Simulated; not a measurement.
# IrO6Ba2Sc, PBE: a self-consistent calculation at fixed positions

Program: an electronic-structure code (development build), plane waves with its own PAW datasets. The cell is a crystal's, with a point defect. It was generated, and needn't be a real material.

## Input

Lengths are in Å, energies in eV and positions fractional. Keys for the starting density, mixing and convergence are left out.

```yaml
crystal:
  lattice:
    - [-0.051613, 4.138641, 4.137702]
    - [4.099916, -0.024679, 4.110768]
    - [4.098477, 4.110268, -0.02324]
  atoms:
    - { symbol: Ir, position: [0.522124, 0.482757, 0.508018] }
    - { symbol: O, position: [0.726924, 0.269218, 0.282285] }
    - { symbol: O, position: [0.270846, 0.742283, 0.2727] }
    - { symbol: O, position: [0.268276, 0.73121, 0.730501] }
    - { symbol: O, position: [0.738031, 0.262479, 0.728585] }
    - { symbol: O, position: [0.270674, 0.269695, 0.754837] }
    - { symbol: O, position: [0.728838, 0.721667, 0.268597] }
    - { symbol: Ba, position: [0.235445, 0.246911, 0.250007] }
    - { symbol: Ba, position: [0.74228, 0.748401, 0.751473] }
    - { symbol: Sc, position: [0.001724, 0.999028, 0.985944] }
kpoints:
  mp_grid: { grid: [4, 4, 4], shift: [0.5, 0.0, 0.0] }
magnetization:
  spin_polarized: false
scf:
  occupations: { method: fermi_dirac }
  lower_state_search: "off"
hamiltonian:
  pseudopotentials: { kind: paw }
  xc: pbe
basis:
  ecutwfc: 420
```

## Result

- Free energy: -29382.0717 eV per cell, -2938.2072 eV per atom (its zero depends on the PAW datasets)
- Energy extrapolated to zero smearing: -29381.9607 eV per cell
- Valence electrons: 84
- k-points at the start of the run: 32
- Spin: not polarised

Electrons near each atom are the smooth valence density's integral over a sphere (radii in Å: Ir 1.40, O 0.95, Ba 1.40, Sc 1.40). The spheres may overlap, only waves up to 11 Å⁻¹ are summed, and the values aren't ionic charges.

| Atom | Electrons |
|---|---|
| Ir 1 | 17.43 |
| O 2 | 5.77 |
| O 3 | 5.65 |
| O 4 | 5.70 |
| O 5 | 5.81 |
| O 6 | 5.71 |
| O 7 | 5.75 |
| Ba 8 | 7.40 |
| Ba 9 | 7.39 |
| Sc 10 | 9.61 |

Long-wave Fourier components of the smooth valence density, as its integral over the cell times exp(-iG·r), in electrons:

| h k l | d, Å | Re | Im |
|---|---|---|---|
| 1 0 0 | 4.813 | -8.42 | 1.64 |
| 0 1 0 | 4.771 | -8.32 | -1.33 |
| 0 0 1 | 4.769 | -8.52 | 1.49 |
| 1 1 1 | 4.733 | -11.3 | 1.93 |
| 1 0 1 | 4.136 | 19.7 | -3.12 |
| 1 1 0 | 4.136 | 20.1 | -1.94 |
| 0 1 1 | 4.125 | 19.9 | 1.08 |
| 1 -1 0 | 2.940 | 13.4 | -2.34 |
| 1 0 -1 | 2.938 | 13.8 | -2.33 |
| 2 1 1 | 2.926 | 13.8 | 0.26 |
| 0 1 -1 | 2.924 | 13.4 | 0.68 |
| 1 2 1 | 2.903 | 13.9 | 1.27 |
| 1 1 2 | 2.902 | 13.5 | 0.28 |
| 2 0 1 | 2.506 | -2.29 | 2.90 |

This state isn't known to be the ground state.
